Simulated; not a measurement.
# PdCoO2, r2SCAN: a self-consistent calculation at fixed positions

Program: an electronic-structure code (development build), plane waves with its own PAW datasets. The cell is a slab in vacuum. It was generated, and needn't be a real material.

## Input

Lengths are in Å, energies in eV and positions fractional. Keys for the starting density, mixing and convergence are left out.

```yaml
crystal:
  lattice:
    - [6.14207, 0.0, 0.0]
    - [-0.021537, -2.883284, 0.0]
    - [0.0, 0.0, 10.043196]
  atoms:
    - { symbol: Pd, position: [0.067807, 0.249433, 0.126503] }
    - { symbol: Co, position: [0.510302, 0.732734, 0.126668] }
    - { symbol: O, position: [0.380048, 0.321689, 0.051905] }
    - { symbol: O, position: [0.77876, 0.249231, 0.174047] }
kpoints:
  mp_grid: { grid: [3, 6, 1], shift: [0.5, 0.0, 0.0] }
magnetization:
  spin_polarized: false
scf:
  occupations: { method: fermi_dirac }
  lower_state_search: "off"
hamiltonian:
  pseudopotentials: { kind: paw }
  xc: r2scan
basis:
  ecutwfc: 500
```

## Result

- Free energy: -13248.5171 eV per cell, -3312.1293 eV per atom (its zero depends on the PAW datasets)
- Energy extrapolated to zero smearing: -13248.4283 eV per cell
- Valence electrons: 47
- k-points at the start of the run: 10
- Spin: not polarised

Electrons near each atom are the smooth valence density's integral over a sphere (radii in Å: Pd 1.40, Co 1.39, O 0.95). The spheres may overlap, only waves up to 11 Å⁻¹ are summed, and the values aren't ionic charges.

| Atom | Electrons |
|---|---|
| Pd 1 | 17.41 |
| Co 2 | 17.22 |
| O 3 | 5.76 |
| O 4 | 5.56 |

Long-wave Fourier components of the smooth valence density, as its integral over the cell times exp(-iG·r), in electrons:

| h k l | d, Å | Re | Im |
|---|---|---|---|
| 0 0 1 | 10.043 | 31.7 | -31.0 |
| 1 0 0 | 6.142 | -3.97 | -3.87 |
| 1 0 1 | 5.240 | -4.26 | -3.73 |
| 1 0 -1 | 5.240 | -3.87 | -5.94 |
| 0 0 2 | 5.022 | 0.56 | -37.7 |
| 1 0 2 | 3.888 | -6.20 | -2.60 |
| 1 0 -2 | 3.888 | -0.63 | -8.37 |
| 0 0 3 | 3.348 | -20.6 | -20.7 |
| 2 0 0 | 3.071 | 16.3 | -4.44 |
| 1 0 3 | 2.939 | -6.81 | 1.08 |
| 1 0 -3 | 2.939 | 4.58 | -7.01 |
| 2 0 1 | 2.937 | 7.73 | -12.8 |
| 2 0 -1 | 2.937 | 16.7 | 8.19 |
| 0 1 0 | 2.883 | -3.18 | -7.16 |

This state isn't known to be the ground state.
